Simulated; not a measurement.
# P4Si2Mg2, r2SCAN: a self-consistent calculation at fixed positions

Program: an electronic-structure code (development build), plane waves with its own PAW datasets. The cell is a known structure type with other elements put in, at an estimated volume, with no exact symmetry. It was generated, and needn't be a real material.

## Input

Lengths are in Å, energies in eV and positions fractional. Keys for the starting density, mixing and convergence are left out.

```yaml
crystal:
  lattice:
    - [-0.12595591, 5.84921312, -0.09114334]
    - [5.76922871, -0.12595591, -0.02905607]
    - [2.8472424, 2.94195148, -5.07349742]
  atoms:
    - { symbol: P, position: [0.674655, 0.124294, 0.247541] }
    - { symbol: P, position: [0.88083, 0.931427, 0.744483] }
    - { symbol: P, position: [0.072703, 0.6305, 0.252377] }
    - { symbol: P, position: [0.371583, 0.317695, 0.756255] }
    - { symbol: Si, position: [0.009467, 0.002705, 0.001648] }
    - { symbol: Si, position: [0.752805, 0.238707, 0.493521] }
    - { symbol: Mg, position: [0.247466, 0.754703, 0.497163] }
    - { symbol: Mg, position: [0.490295, 0.498598, 0.006423] }
kpoints:
  mp_grid: { grid: [4, 4, 4], shift: [0.0, 0.5, 0.5] }
magnetization:
  spin_polarized: false
scf:
  occupations: { method: methfessel_paxton, width: 0.0675 }
  lower_state_search: "off"
hamiltonian:
  pseudopotentials: { kind: paw }
  xc: r2scan
basis:
  ecutwfc: 500
```

## Result

- Free energy: -8171.4837 eV per cell, -1021.4355 eV per atom (its zero depends on the PAW datasets)
- Energy extrapolated to zero smearing: -8171.4837 eV per cell
- Valence electrons: 48
- k-points at the start of the run: 32
- Spin: not polarised

Electrons near each atom are the smooth valence density's integral over a sphere (radii in Å: P 1.39, Si 1.40, Mg 1.40). The spheres may overlap, only waves up to 11 Å⁻¹ are summed, and the values aren't ionic charges.

| Atom | Electrons |
|---|---|
| P 1 | 4.80 |
| P 2 | 4.73 |
| P 3 | 4.78 |
| P 4 | 4.81 |
| Si 5 | 3.81 |
| Si 6 | 3.71 |
| Mg 7 | 8.96 |
| Mg 8 | 8.92 |

Long-wave Fourier components of the smooth valence density, as the integral over the cell of the density times exp(-iG·r), in electrons:

| h k l | d, Å | Re | Im |
|---|---|---|---|
| 1 0 1 | 5.119 | -4.77 | 4.11 |
| 0 1 1 | 5.021 | -4.65 | -4.45 |
| 0 0 1 | 5.011 | 0.02 | -0.59 |
| 1 0 0 | 4.979 | -4.14 | -5.26 |
| 0 1 0 | 4.973 | -3.76 | 4.30 |
| 1 -1 0 | 4.196 | 0.03 | -0.06 |
| 1 1 1 | 4.017 | 0.11 | -0.16 |
| 1 -1 1 | 3.241 | 17.0 | 8.68 |
| 1 -1 -1 | 3.194 | 16.9 | -7.39 |
| 1 1 2 | 3.181 | 16.8 | -7.94 |
| 1 1 0 | 3.090 | 16.5 | 7.78 |
| 1 0 2 | 2.941 | -6.44 | -6.96 |
| 2 0 1 | 2.921 | 9.51 | 0.80 |
| 0 1 2 | 2.905 | -6.80 | 7.20 |

This state isn't known to be the ground state.
